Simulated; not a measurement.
# YbGe6Cr6, r2SCAN: a self-consistent calculation at fixed positions

Program: an electronic-structure code (development build), plane waves with its own PAW datasets. The cell is a known structure type with other elements put in, at an estimated volume. It was generated, and needn't be a real material.

## Input

Lengths are in Å, energies in eV and positions fractional. Keys for the starting density, mixing and convergence are left out.

```yaml
crystal:
  lattice:
    - [2.606672, 4.514884, 0.0]
    - [-2.606672, 4.514884, 0.0]
    - [0.0, 0.0, 8.365247]
  atoms:
    - { symbol: Yb, position: [0.0, 0.0, 0.0] }
    - { symbol: Ge, position: [0.3333, 0.3334, 0.5] }
    - { symbol: Ge, position: [0.6666, 0.6667, 0.5] }
    - { symbol: Ge, position: [0.3333, 0.3334, 0.0] }
    - { symbol: Ge, position: [0.6666, 0.6667, 0.0] }
    - { symbol: Ge, position: [0.0, 0.0, 0.346] }
    - { symbol: Ge, position: [0.0, 0.0, 0.654] }
    - { symbol: Cr, position: [0.5, 0.5, 0.259] }
    - { symbol: Cr, position: [0.5, 0.0, 0.259] }
    - { symbol: Cr, position: [0.0, 0.5, 0.259] }
    - { symbol: Cr, position: [0.0, 0.5, 0.741] }
    - { symbol: Cr, position: [0.5, 0.0, 0.741] }
    - { symbol: Cr, position: [0.5, 0.5, 0.741] }
kpoints:
  mp_grid: { grid: [4, 4, 2], shift: [0.0, 0.0, 0.0] }
magnetization:
  spin_polarized: false
scf:
  occupations: { method: methfessel_paxton, width: 0.1081 }
  lower_state_search: standard
hamiltonian:
  pseudopotentials: { kind: paw }
  xc: r2scan
basis:
  ecutwfc: 500
```

## Result

- Free energy: -59919.4829 eV per cell, -4609.1910 eV per atom (its zero depends on the PAW datasets)
- Energy extrapolated to zero smearing: -59919.4879 eV per cell
- Valence electrons: 192
- k-points at the start of the run: 14
- Spin: not polarised

Electrons near each atom are the smooth valence density's integral over a sphere (radii in Å: Yb 1.40, Ge 1.40, Cr 1.40). The spheres may overlap, only waves up to 11 Å⁻¹ are summed, and the values aren't ionic charges.

| Atom | Electrons |
|---|---|
| Yb 1 | 22.06 |
| Ge 2 | 13.23 |
| Ge 3 | 13.23 |
| Ge 4 | 13.12 |
| Ge 5 | 13.12 |
| Ge 6 | 13.08 |
| Ge 7 | 13.08 |
| Cr 8 | 13.61 |
| Cr 9 | 13.61 |
| Cr 10 | 13.61 |
| Cr 11 | 13.61 |
| Cr 12 | 13.61 |
| Cr 13 | 13.61 |

Long-wave Fourier components of the smooth valence density, as its integral over the cell times exp(-iG·r), in electrons:

| h k l | d, Å | Re | Im |
|---|---|---|---|
| 0 0 1 | 8.365 | 3.13 | 0.00 |
| 0 1 0 | 4.515 | -3.20 | 0.01 |
| 1 0 0 | 4.515 | -3.20 | -0.01 |
| 1 1 0 | 4.515 | -3.19 | 0.00 |
| 0 0 2 | 4.183 | -10.5 | 0.00 |
| 0 1 1 | 3.973 | 7.54 | 0.00 |
| 0 1 -1 | 3.973 | 7.54 | 0.00 |
| 1 0 1 | 3.973 | 7.54 | 0.00 |
| 1 0 -1 | 3.973 | 7.54 | 0.00 |
| 1 1 1 | 3.973 | 7.54 | 0.00 |
| 1 1 -1 | 3.973 | 7.54 | 0.00 |
| 0 1 2 | 3.068 | 9.02 | 0.01 |
| 0 1 -2 | 3.068 | 9.02 | 0.01 |
| 1 0 2 | 3.068 | 9.02 | -0.01 |

This state isn't known to be the ground state.
